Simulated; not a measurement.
# OsPt3Al2, PBE: a self-consistent calculation at fixed positions

Program: an electronic-structure code (development build), plane waves with its own PAW datasets. The cell is a known structure type with other elements put in, then strained and with its atoms displaced. It was generated, and needn't be a real material.

## Input

Lengths are in Å, energies in eV and positions fractional. Keys for the starting density, mixing and convergence are left out.

```yaml
crystal:
  lattice:
    - [5.256017, -0.0194, 0.036289]
    - [-2.644809, 4.612999, 0.028551]
    - [0.024953, 0.037076, 3.554352]
  atoms:
    - { symbol: Os, position: [0.012032, 0.999243, 0.992336] }
    - { symbol: Pt, position: [0.502766, 0.994573, 0.490885] }
    - { symbol: Pt, position: [0.505991, 0.496949, 0.501987] }
    - { symbol: Pt, position: [0.993576, 0.506118, 0.497504] }
    - { symbol: Al, position: [0.664371, 0.322882, 0.011102] }
    - { symbol: Al, position: [0.333835, 0.675755, 0.998262] }
kpoints:
  mp_grid: { grid: [4, 4, 5], shift: [0.5, 0.5, 0.0] }
magnetization:
  spin_polarized: false
scf:
  occupations: { method: fermi_dirac }
  lower_state_search: "off"
hamiltonian:
  pseudopotentials: { kind: paw }
  xc: pbe
basis:
  ecutwfc: 420
```

## Result

- Free energy: -50026.3670 eV per cell, -8337.7278 eV per atom (its zero depends on the PAW datasets)
- Energy extrapolated to zero smearing: -50026.2795 eV per cell
- Valence electrons: 76
- k-points at the start of the run: 40
- Spin: not polarised

Electrons near each atom are the smooth valence density's integral over a sphere (radii in Å: Os 1.40, Pt 1.40, Al 1.40). The spheres may overlap, only waves up to 11 Å⁻¹ are summed, and the values aren't ionic charges.

| Atom | Electrons |
|---|---|
| Os 1 | 14.33 |
| Pt 2 | 17.61 |
| Pt 3 | 17.55 |
| Pt 4 | 17.60 |
| Al 5 | 3.58 |
| Al 6 | 3.45 |

Long-wave Fourier components of the smooth valence density, as its integral over the cell times exp(-iG·r), in electrons:

| h k l | d, Å | Re | Im |
|---|---|---|---|
| 0 1 0 | 4.603 | -3.29 | 0.81 |
| 1 -1 0 | 4.579 | -3.58 | -2.21 |
| 1 0 0 | 4.549 | -3.49 | 0.42 |
| 0 0 1 | 3.554 | -24.9 | -0.33 |
| 0 1 1 | 2.841 | 18.4 | -0.64 |
| 1 0 1 | 2.831 | 18.3 | -0.90 |
| 1 -1 1 | 2.810 | 18.1 | 1.47 |
| 1 -1 -1 | 2.805 | 18.0 | -1.14 |
| 0 1 -1 | 2.785 | 18.1 | -0.35 |
| 1 0 -1 | 2.771 | 17.8 | -2.31 |
| 1 -2 0 | 2.659 | -1.21 | 2.01 |
| 1 1 0 | 2.641 | -1.22 | -0.92 |
| 2 -1 0 | 2.628 | -1.21 | -2.08 |
| 0 2 0 | 2.301 | 30.3 | 0.34 |

This state isn't known to be the ground state.
